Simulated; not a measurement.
# As4Zn3Cd, r2SCAN: a self-consistent calculation at fixed positions

Program: an electronic-structure code (development build), plane waves with its own PAW datasets. The cell is a crystal's, with a point defect. It was generated, and needn't be a real material.

## Input

Lengths are in Å, energies in eV and positions fractional. Keys for the starting density, mixing and convergence are left out.

```yaml
crystal:
  lattice:
    - [-2.655665, 2.707121, 5.451947]
    - [2.741089, -2.70582, 5.494008]
    - [2.653812, 2.661905, 0.021681]
  atoms:
    - { symbol: As, position: [0.060071, 0.973425, 0.993278] }
    - { symbol: As, position: [0.971845, 0.510419, 0.514397] }
    - { symbol: As, position: [0.469566, 0.025099, 0.495992] }
    - { symbol: As, position: [0.420652, 0.565345, 0.016834] }
    - { symbol: Zn, position: [0.231268, 0.277057, 0.053957] }
    - { symbol: Cd, position: [0.222256, 0.731247, 0.490851] }
    - { symbol: Zn, position: [0.702235, 0.26628, 0.450637] }
    - { symbol: Zn, position: [0.777678, 0.73432, 0.971273] }
kpoints:
  mp_grid: { grid: [3, 3, 5], shift: [0.5, 0.0, 0.0] }
magnetization:
  spin_polarized: false
scf:
  occupations: { method: fermi_dirac, width: 0.0856 }
  lower_state_search: "off"
hamiltonian:
  pseudopotentials: { kind: paw }
  xc: r2scan
basis:
  ecutwfc: 500
```

## Result

- Free energy: -37700.3599 eV per cell, -4712.5450 eV per atom (its zero depends on the PAW datasets)
- Energy extrapolated to zero smearing: -37700.3026 eV per cell
- Valence electrons: 116
- k-points at the start of the run: 23
- Spin: not polarised

Electrons near each atom are the smooth valence density's integral over a sphere (radii in Å: As 1.40, Zn 1.40, Cd 1.40). The spheres may overlap, only waves up to 11 Å⁻¹ are summed, and the values aren't ionic charges.

| Atom | Electrons |
|---|---|
| As 1 | 14.10 |
| As 2 | 14.19 |
| As 3 | 13.91 |
| As 4 | 14.32 |
| Zn 5 | 11.25 |
| Cd 6 | 19.36 |
| Zn 7 | 10.97 |
| Zn 8 | 11.16 |

Long-wave Fourier components of the smooth valence density, as its integral over the cell times exp(-iG·r), in electrons:

| h k l | d, Å | Re | Im |
|---|---|---|---|
| 0 1 0 | 6.299 | -5.35 | 13.6 |
| 1 0 0 | 6.234 | 3.79 | -19.0 |
| 1 1 0 | 5.473 | 5.66 | 4.97 |
| 1 -1 0 | 3.822 | -10.9 | -8.00 |
| 0 0 1 | 3.759 | -6.21 | -5.16 |
| 1 2 0 | 3.307 | -2.01 | 8.89 |
| 2 1 0 | 3.279 | -0.45 | -17.2 |
| 0 1 1 | 3.233 | -4.93 | 2.59 |
| 1 0 1 | 3.232 | -0.26 | 0.60 |
| 0 1 -1 | 3.222 | 7.12 | 0.70 |
| 1 0 -1 | 3.206 | 6.30 | -5.74 |
| 0 2 0 | 3.150 | -1.42 | -9.13 |
| 2 0 0 | 3.117 | -4.09 | 0.42 |
| 1 1 1 | 3.115 | 4.14 | -7.61 |

This state isn't known to be the ground state.
